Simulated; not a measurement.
# Fe4As4S4, r2SCAN: a self-consistent calculation at fixed positions

Program: an electronic-structure code (development build), plane waves with its own PAW datasets. The cell is a known structure type with other elements put in, then strained and with its atoms displaced. It was generated, and needn't be a real material.

## Input

Lengths are in Å, energies in eV and positions fractional. Keys for the starting density, mixing and convergence are left out.

```yaml
crystal:
  lattice:
    - [5.732394, 0.003962, -0.102734]
    - [0.003903, 5.78112, -0.036842]
    - [2.06428, -0.033153, 5.259695]
  atoms:
    - { symbol: Fe, position: [0.71315, 0.023994, 0.28328] }
    - { symbol: Fe, position: [0.286766, 0.514085, 0.197249] }
    - { symbol: Fe, position: [0.280227, 0.01489, 0.714927] }
    - { symbol: Fe, position: [0.727638, 0.477752, 0.819894] }
    - { symbol: As, position: [0.14952, 0.136882, 0.137349] }
    - { symbol: As, position: [0.865723, 0.628346, 0.393282] }
    - { symbol: As, position: [0.853889, 0.887453, 0.849828] }
    - { symbol: As, position: [0.122656, 0.381648, 0.649053] }
    - { symbol: S, position: [0.669107, 0.154703, 0.663711] }
    - { symbol: S, position: [0.374992, 0.649044, 0.834398] }
    - { symbol: S, position: [0.359013, 0.868762, 0.344835] }
    - { symbol: S, position: [0.644221, 0.372503, 0.162155] }
kpoints:
  mp_grid: { grid: [4, 3, 4], shift: [0.5, 0.0, 0.5] }
magnetization:
  spin_polarized: false
scf:
  occupations: { method: fermi_dirac }
  lower_state_search: "off"
hamiltonian:
  pseudopotentials: { kind: paw }
  xc: r2scan
basis:
  ecutwfc: 500
```

## Result

- Free energy: -41027.4682 eV per cell, -3418.9557 eV per atom (its zero depends on the PAW datasets)
- Energy extrapolated to zero smearing: -41027.4409 eV per cell
- Valence electrons: 148
- k-points at the start of the run: 24
- Spin: not polarised

Electrons near each atom are the smooth valence density's integral over a sphere (radii in Å: Fe 1.40, As 1.40, S 1.32). The spheres may overlap, only waves up to 11 Å⁻¹ are summed, and the values aren't ionic charges.

| Atom | Electrons |
|---|---|
| Fe 1 | 16.42 |
| Fe 2 | 16.58 |
| Fe 3 | 16.38 |
| Fe 4 | 17.08 |
| As 5 | 14.20 |
| As 6 | 14.10 |
| As 7 | 14.21 |
| As 8 | 14.26 |
| S 9 | 5.67 |
| S 10 | 5.59 |
| S 11 | 5.63 |
| S 12 | 5.93 |

Long-wave Fourier components of the smooth valence density, as its integral over the cell times exp(-iG·r), in electrons:

| h k l | d, Å | Re | Im |
|---|---|---|---|
| 0 1 0 | 5.781 | -0.46 | -5.15 |
| 1 0 0 | 5.374 | 11.0 | 1.37 |
| 0 0 1 | 5.295 | 2.67 | 2.55 |
| 1 0 1 | 4.673 | -5.47 | 3.40 |
| 1 1 0 | 3.947 | -14.1 | -0.81 |
| 0 1 -1 | 3.930 | 0.60 | -2.92 |
| 1 -1 0 | 3.924 | 10.7 | 0.59 |
| 0 1 1 | 3.880 | 2.22 | -2.62 |
| 1 -1 1 | 3.645 | 40.7 | 2.74 |
| 1 1 1 | 3.623 | 43.0 | -4.44 |
| 1 0 -1 | 3.248 | -1.30 | -4.71 |
| 0 2 0 | 2.890 | 42.3 | -4.04 |
| 1 1 -1 | 2.846 | -5.51 | 1.06 |
| 2 0 1 | 2.826 | -8.12 | -1.86 |

This state isn't known to be the ground state.
